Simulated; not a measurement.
# Nb8Cr16, PBEsol: a self-consistent calculation at fixed positions

Program: an electronic-structure code (development build), plane waves with its own PAW datasets. The cell is a crystal's, with a point defect. It was generated, and needn't be a real material.

## Input

Lengths are in Å, energies in eV and positions fractional. Keys for the starting density, mixing and convergence are left out.

```yaml
crystal:
  lattice:
    - [-3.376719, 7.07791, 3.600642]
    - [3.393963, -3.461689, 7.063996]
    - [3.327946, 3.49079, 0.047559]
  atoms:
    - { symbol: Nb, position: [0.995286, 0.012136, 0.987523] }
    - { symbol: Nb, position: [0.998354, 0.506464, 0.490753] }
    - { symbol: Cr, position: [0.499981, 0.743321, 0.755635] }
    - { symbol: Nb, position: [0.494263, 0.24045, 0.26676] }
    - { symbol: Nb, position: [0.129049, 0.191922, 0.43738] }
    - { symbol: Nb, position: [0.126025, 0.693494, 0.924678] }
    - { symbol: Nb, position: [0.626729, 0.937506, 0.1837] }
    - { symbol: Nb, position: [0.619723, 0.424077, 0.687218] }
    - { symbol: Cr, position: [0.305081, 0.460196, 0.103347] }
    - { symbol: Nb, position: [0.314663, 0.972186, 0.578513] }
    - { symbol: Cr, position: [0.807857, 0.222484, 0.848261] }
    - { symbol: Cr, position: [0.801212, 0.719141, 0.351336] }
    - { symbol: Cr, position: [0.059239, 0.34009, 0.953595] }
    - { symbol: Cr, position: [0.067216, 0.840191, 0.458644] }
    - { symbol: Cr, position: [0.563245, 0.607034, 0.236726] }
    - { symbol: Cr, position: [0.567755, 0.092025, 0.717246] }
    - { symbol: Cr, position: [0.309964, 0.467078, 0.584686] }
    - { symbol: Cr, position: [0.315641, 0.976725, 0.099891] }
    - { symbol: Cr, position: [0.809355, 0.218474, 0.337411] }
    - { symbol: Cr, position: [0.820167, 0.712553, 0.851305] }
    - { symbol: Cr, position: [0.3118, 0.720594, 0.350712] }
    - { symbol: Cr, position: [0.293216, 0.215892, 0.844509] }
    - { symbol: Cr, position: [0.819109, 0.978375, 0.582993] }
    - { symbol: Cr, position: [0.810675, 0.475856, 0.09364] }
kpoints:
  mp_grid: { grid: [3, 2, 4], shift: [0.0, 0.5, 0.0] }
magnetization:
  spin_polarized: false
scf:
  occupations: { method: fermi_dirac }
  lower_state_search: "off"
hamiltonian:
  pseudopotentials: { kind: paw }
  xc: pbesol
basis:
  ecutwfc: 420
```

## Result

- Free energy: -89548.2195 eV per cell, -3731.1758 eV per atom (its zero depends on the PAW datasets)
- Energy extrapolated to zero smearing: -89547.7786 eV per cell
- Valence electrons: 328
- k-points at the start of the run: 12
- Spin: not polarised

Electrons near each atom are the smooth valence density's integral over a sphere (radii in Å: Nb 1.40, Cr 1.40). The spheres may overlap, only waves up to 11 Å⁻¹ are summed, and the values aren't ionic charges.

| Atom | Electrons |
|---|---|
| Nb 1 | 11.45 |
| Nb 2 | 11.38 |
| Cr 3 | 13.24 |
| Nb 4 | 11.47 |
| Nb 5 | 11.50 |
| Nb 6 | 11.39 |
| Nb 7 | 11.41 |
| Nb 8 | 11.33 |
| Cr 9 | 13.86 |
| Nb 10 | 12.19 |
| Cr 11 | 14.01 |
| Cr 12 | 13.93 |
| Cr 13 | 14.02 |
| Cr 14 | 13.99 |
| Cr 15 | 13.88 |
| Cr 16 | 13.98 |
| Cr 17 | 13.97 |
| Cr 18 | 14.15 |
| Cr 19 | 14.03 |
| Cr 20 | 13.95 |
| Cr 21 | 14.02 |
| Cr 22 | 14.12 |
| Cr 23 | 13.90 |
| Cr 24 | 13.98 |

Long-wave Fourier components of the smooth valence density, as its integral over the cell times exp(-iG·r), in electrons:

| h k l | d, Å | Re | Im |
|---|---|---|---|
| 0 1 0 | 8.474 | 0.10 | -1.22 |
| 1 0 0 | 8.064 | 0.24 | 0.67 |
| 1 -1 0 | 6.324 | 0.57 | 4.03 |
| 1 1 0 | 5.455 | -2.35 | -1.75 |
| 1 0 1 | 4.680 | 2.25 | 2.99 |
| 0 0 1 | 4.553 | -2.24 | -1.07 |
| 0 2 0 | 4.237 | -7.65 | -6.83 |
| 1 -1 1 | 4.179 | -4.06 | -0.32 |
| 0 1 1 | 4.077 | 3.29 | -3.60 |
| 2 0 0 | 4.032 | -27.1 | 22.8 |
| 1 1 1 | 4.019 | -28.0 | -26.9 |
| 1 -2 0 | 4.001 | -24.7 | -23.2 |
| 0 1 -1 | 3.949 | -23.7 | -24.5 |
| 2 -1 0 | 3.868 | 2.31 | -7.04 |

This state isn't known to be the ground state.
